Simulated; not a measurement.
# La3Mg3Tl3, a composed functional: a self-consistent calculation at fixed positions

Program: an electronic-structure code (development build), plane waves with its own PAW datasets. The cell is strained, with displaced atoms. It was generated, and needn't be a real material.

## Input

Lengths are in Å, energies in eV and positions fractional. Keys for the starting density, mixing and convergence are left out.

```yaml
crystal:
  lattice:
    - [7.459941, -0.088692, -0.034465]
    - [-3.80678, 7.05295, -0.072027]
    - [-0.021079, -0.063036, 4.827535]
  atoms:
    - { symbol: La, position: [0.394954, 0.992878, 0.95451] }
    - { symbol: La, position: [0.601792, 0.573295, 0.972622] }
    - { symbol: La, position: [0.99832, 0.428102, 0.97291] }
    - { symbol: Mg, position: [0.787687, 0.004963, 0.554163] }
    - { symbol: Mg, position: [0.248308, 0.249373, 0.471521] }
    - { symbol: Mg, position: [0.024006, 0.751317, 0.504378] }
    - { symbol: Tl, position: [0.018653, 0.017508, 0.99631] }
    - { symbol: Tl, position: [0.687717, 0.305591, 0.454028] }
    - { symbol: Tl, position: [0.335269, 0.680827, 0.45659] }
kpoints:
  mp_grid: { grid: [3, 3, 4], shift: [0.0, 0.0, 0.5] }
magnetization:
  spin_polarized: false
scf:
  occupations: { method: fermi_dirac }
  lower_state_search: "off"
hamiltonian:
  pseudopotentials: { kind: paw }
  xc: { exchange: { b88: 0.64, rpw86: 0.36 }, correlation: lda }
basis:
  ecutwfc: 420
```

## Result

- Free energy: -59669.2637 eV per cell, -6629.9182 eV per atom (its zero depends on the PAW datasets)
- Energy extrapolated to zero smearing: -59669.1845 eV per cell
- Valence electrons: 102
- k-points at the start of the run: 18
- Spin: not polarised

Electrons near each atom are the smooth valence density's integral over a sphere (radii in Å: La 1.40, Mg 1.40, Tl 1.40). The spheres may overlap, only waves up to 11 Å⁻¹ are summed, and the values aren't ionic charges.

| Atom | Electrons |
|---|---|
| La 1 | 8.28 |
| La 2 | 8.20 |
| La 3 | 8.27 |
| Mg 4 | 8.97 |
| Mg 5 | 8.92 |
| Mg 6 | 9.00 |
| Tl 7 | 11.57 |
| Tl 8 | 11.54 |
| Tl 9 | 11.54 |

Long-wave Fourier components of the smooth valence density, as its integral over the cell times exp(-iG·r), in electrons:

| h k l | d, Å | Re | Im |
|---|---|---|---|
| 0 1 0 | 7.005 | 4.84 | -1.46 |
| 1 -1 0 | 6.647 | -0.25 | -1.27 |
| 1 0 0 | 6.522 | 7.20 | -2.26 |
| 0 0 1 | 4.826 | -13.2 | 0.68 |
| 0 1 -1 | 4.023 | 5.03 | -5.00 |
| 1 -2 0 | 4.000 | 12.4 | 5.63 |
| 0 1 1 | 3.927 | 1.27 | 4.27 |
| 1 1 0 | 3.918 | 14.9 | 1.29 |
| 1 0 -1 | 3.918 | 6.76 | -1.88 |
| 1 -1 1 | 3.913 | 6.23 | -1.45 |
| 1 -1 -1 | 3.898 | 8.99 | -3.94 |
| 1 0 1 | 3.842 | 0.17 | 2.33 |
| 2 -1 0 | 3.729 | 8.50 | -4.50 |
| 0 2 0 | 3.503 | -0.04 | -2.74 |

This state isn't known to be the ground state.
